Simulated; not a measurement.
# Sr4Cd4, PBE: a self-consistent calculation at fixed positions

Program: an electronic-structure code (development build), plane waves with its own PAW datasets. The cell is strained, with displaced atoms. It was generated, and needn't be a real material.

## Input

Lengths are in Å, energies in eV and positions fractional. Keys for the starting density, mixing and convergence are left out.

```yaml
crystal:
  lattice:
    - [8.145031, 4.091341, -0.065228]
    - [0.197084, 7.788515, -0.205413]
    - [0.018739, -0.102707, 4.061863]
  atoms:
    - { symbol: Sr, position: [0.267279, 0.12413, 0.563301] }
    - { symbol: Sr, position: [0.281867, 0.64538, 0.511877] }
    - { symbol: Sr, position: [0.727568, 0.38489, 0.447591] }
    - { symbol: Sr, position: [0.763484, 0.846993, 0.541708] }
    - { symbol: Cd, position: [0.995854, 0.997093, 0.029429] }
    - { symbol: Cd, position: [0.996507, 0.499872, 0.997381] }
    - { symbol: Cd, position: [0.484446, 0.267162, 0.013157] }
    - { symbol: Cd, position: [0.45528, 0.763697, 0.058909] }
kpoints:
  mp_grid: { grid: [3, 3, 5], shift: [0.0, 0.0, 0.5] }
magnetization:
  spin_polarized: false
scf:
  occupations: { method: fermi_dirac, width: 0.0555 }
  lower_state_search: "off"
hamiltonian:
  pseudopotentials: { kind: paw }
  xc: pbe
basis:
  ecutwfc: 420
```

## Result

- Free energy: -47196.2218 eV per cell, -5899.5277 eV per atom (its zero depends on the PAW datasets)
- Energy extrapolated to zero smearing: -47196.1888 eV per cell
- Valence electrons: 120
- k-points at the start of the run: 23
- Spin: not polarised

Electrons near each atom are the smooth valence density's integral over a sphere (radii in Å: Sr 1.40, Cd 1.40). The spheres may overlap, only waves up to 11 Å⁻¹ are summed, and the values aren't ionic charges.

| Atom | Electrons |
|---|---|
| Sr 1 | 8.06 |
| Sr 2 | 8.12 |
| Sr 3 | 8.04 |
| Sr 4 | 8.02 |
| Cd 5 | 18.70 |
| Cd 6 | 18.71 |
| Cd 7 | 18.75 |
| Cd 8 | 18.83 |

Long-wave Fourier components of the smooth valence density, as its integral over the cell times exp(-iG·r), in electrons:

| h k l | d, Å | Re | Im |
|---|---|---|---|
| 1 0 0 | 8.039 | -2.38 | -6.07 |
| 1 1 0 | 7.140 | 4.73 | -0.93 |
| 0 1 0 | 6.865 | -1.05 | 2.42 |
| 2 1 0 | 4.519 | -9.23 | -1.32 |
| 1 -1 0 | 4.312 | -0.71 | -3.27 |
| 0 0 1 | 4.058 | 38.5 | -7.28 |
| 2 0 0 | 4.019 | 37.0 | 16.1 |
| 1 2 0 | 3.887 | 39.2 | 2.75 |
| 1 0 1 | 3.639 | 4.73 | -0.62 |
| 1 0 -1 | 3.606 | 2.06 | -8.65 |
| 1 1 -1 | 3.594 | 6.59 | 10.2 |
| 0 1 -1 | 3.573 | -3.09 | -2.43 |
| 2 2 0 | 3.570 | 7.37 | -4.46 |
| 1 1 1 | 3.465 | -3.04 | -5.35 |

This state isn't known to be the ground state.
